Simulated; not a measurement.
# Tl3AsS3, PBE: a self-consistent calculation at fixed positions

Program: an electronic-structure code (development build), plane waves with its own PAW datasets. The cell is strained, with displaced atoms. It was generated, and needn't be a real material.

## Input

Lengths are in Å, energies in eV and positions fractional. Keys for the starting density, mixing and convergence are left out.

```yaml
crystal:
  lattice:
    - [5.989651, -0.053905, 0.008558]
    - [-1.689753, 5.866992, -0.016335]
    - [-1.610761, -2.200886, 5.400362]
  atoms:
    - { symbol: Tl, position: [0.964724, 0.014124, 0.610152] }
    - { symbol: Tl, position: [0.576497, 0.989208, 0.050167] }
    - { symbol: Tl, position: [0.022181, 0.611943, 0.984149] }
    - { symbol: As, position: [0.397933, 0.407143, 0.399133] }
    - { symbol: S, position: [0.364486, 0.435961, 0.030298] }
    - { symbol: S, position: [0.024575, 0.413713, 0.445579] }
    - { symbol: S, position: [0.446353, 0.009013, 0.362408] }
kpoints:
  mp_grid: { grid: [4, 4, 4], shift: [0.5, 0.0, 0.0] }
magnetization:
  spin_polarized: false
scf:
  occupations: { method: fermi_dirac, width: 0.0136 }
  lower_state_search: "off"
hamiltonian:
  pseudopotentials: { kind: paw }
  xc: pbe
total_charge: -1
basis:
  ecutwfc: 420
```

## Result

- Free energy: -41886.6370 eV per cell, -5983.8053 eV per atom (its zero depends on the PAW datasets)
- Energy extrapolated to zero smearing: -41886.6351 eV per cell
- Valence electrons: 73
- k-points at the start of the run: 32
- Spin: not polarised

Electrons near each atom are the smooth valence density's integral over a sphere (radii in Å: Tl 1.40, As 1.40, S 1.32). The spheres may overlap, only waves up to 11 Å⁻¹ are summed, and the values aren't ionic charges.

| Atom | Electrons |
|---|---|
| Tl 1 | 11.25 |
| Tl 2 | 11.52 |
| Tl 3 | 11.33 |
| As 4 | 14.07 |
| S 5 | 5.42 |
| S 6 | 5.31 |
| S 7 | 5.55 |

Long-wave Fourier components of the smooth valence density, as its integral over the cell times exp(-iG·r), in electrons:

| h k l | d, Å | Re | Im |
|---|---|---|---|
| 0 1 0 | 5.409 | -1.64 | -5.05 |
| 0 0 1 | 5.397 | -1.06 | -9.15 |
| 1 0 0 | 5.332 | -2.06 | -7.74 |
| 0 1 -1 | 4.858 | 4.73 | 6.46 |
| 1 -1 0 | 4.847 | 1.59 | 6.67 |
| 1 0 -1 | 4.781 | 4.08 | -12.2 |
| 1 -1 1 | 3.616 | -20.4 | 0.12 |
| 1 -1 -1 | 3.597 | -21.4 | -5.06 |
| 1 1 -1 | 3.567 | -20.9 | -3.02 |
| 0 1 1 | 3.250 | -3.72 | 17.0 |
| 1 0 1 | 3.240 | -5.61 | 18.8 |
| 1 1 0 | 3.225 | -5.62 | 20.1 |
| 1 -2 0 | 2.907 | -9.82 | 14.2 |
| 0 2 -1 | 2.902 | -9.60 | -9.52 |

This state isn't known to be the ground state.
